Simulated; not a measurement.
# LaO3Mn, PBE: a self-consistent calculation at fixed positions

Program: an electronic-structure code (development build), plane waves with its own PAW datasets. The cell is strained, with displaced atoms. It was generated, and needn't be a real material.

## Input

Lengths are in Å, energies in eV and positions fractional. Keys for the starting density, mixing and convergence are left out.

```yaml
crystal:
  lattice:
    - [3.873618, 0.011183, -0.017196]
    - [0.011183, 3.885425, 0.000957]
    - [-0.017196, 0.000957, 3.873393]
  atoms:
    - { symbol: La, position: [0.997091, 0.990887, 0.991272] }
    - { symbol: O, position: [0.486125, 0.498954, 0.004947] }
    - { symbol: O, position: [0.995341, 0.50082, 0.500818] }
    - { symbol: O, position: [0.511193, 0.998893, 0.489088] }
    - { symbol: Mn, position: [0.506824, 0.50775, 0.503497] }
kpoints:
  mp_grid: { grid: [5, 5, 5], shift: [0.0, 0.0, 0.0] }
magnetization:
  spin_polarized: true
scf:
  occupations: { method: fermi_dirac }
hamiltonian:
  pseudopotentials: { kind: paw }
  xc: pbe
basis:
  ecutwfc: 420
```

## Result

- Free energy: -11856.6311 eV per cell, -2371.3262 eV per atom (its zero depends on the PAW datasets)
- Energy extrapolated to zero smearing: -11856.5974 eV per cell
- Valence electrons: 44
- k-points at the start of the run: 63
- Spin: collinear
- Total spin moment of the cell: about 3.3 μB

Electrons near each atom are the smooth valence density's integral over a sphere (radii in Å: La 1.40, O 0.95, Mn 1.40). The spheres may overlap, only waves up to 11 Å⁻¹ are summed, and the values aren't ionic charges. The spin moments are the program's own, from other spheres that don't overlap.

| Atom | Electrons | Spin moment, μB |
|---|---|---|
| La 1 | 8.11 | 0.00 |
| O 2 | 5.72 | 0.05 |
| O 3 | 5.72 | 0.05 |
| O 4 | 5.72 | 0.05 |
| Mn 5 | 15.64 | 2.67 |

Long-wave Fourier components of the smooth valence density, as the integral over the cell of the density times exp(-iG·r), in electrons:

| h k l | d, Å | Re | Im |
|---|---|---|---|
| 0 1 0 | 3.885 | -11.1 | 0.93 |
| 1 0 0 | 3.873 | -11.1 | 0.67 |
| 0 0 1 | 3.873 | -11.1 | 0.09 |
| 1 0 -1 | 2.751 | 8.91 | -1.57 |
| 1 1 0 | 2.751 | 8.86 | -0.07 |
| 0 1 1 | 2.744 | 8.86 | -0.57 |
| 0 1 -1 | 2.742 | 8.90 | -0.15 |
| 1 -1 0 | 2.735 | 8.86 | 0.45 |
| 1 0 1 | 2.727 | 8.81 | -0.74 |
| 1 1 -1 | 2.249 | 4.27 | 0.71 |
| 1 -1 -1 | 2.241 | 4.20 | -0.41 |
| 1 1 1 | 2.237 | 4.28 | 1.53 |
| 1 -1 1 | 2.227 | 4.19 | 0.41 |
| 0 2 0 | 1.943 | 17.1 | -0.52 |

This state isn't known to be the ground state.
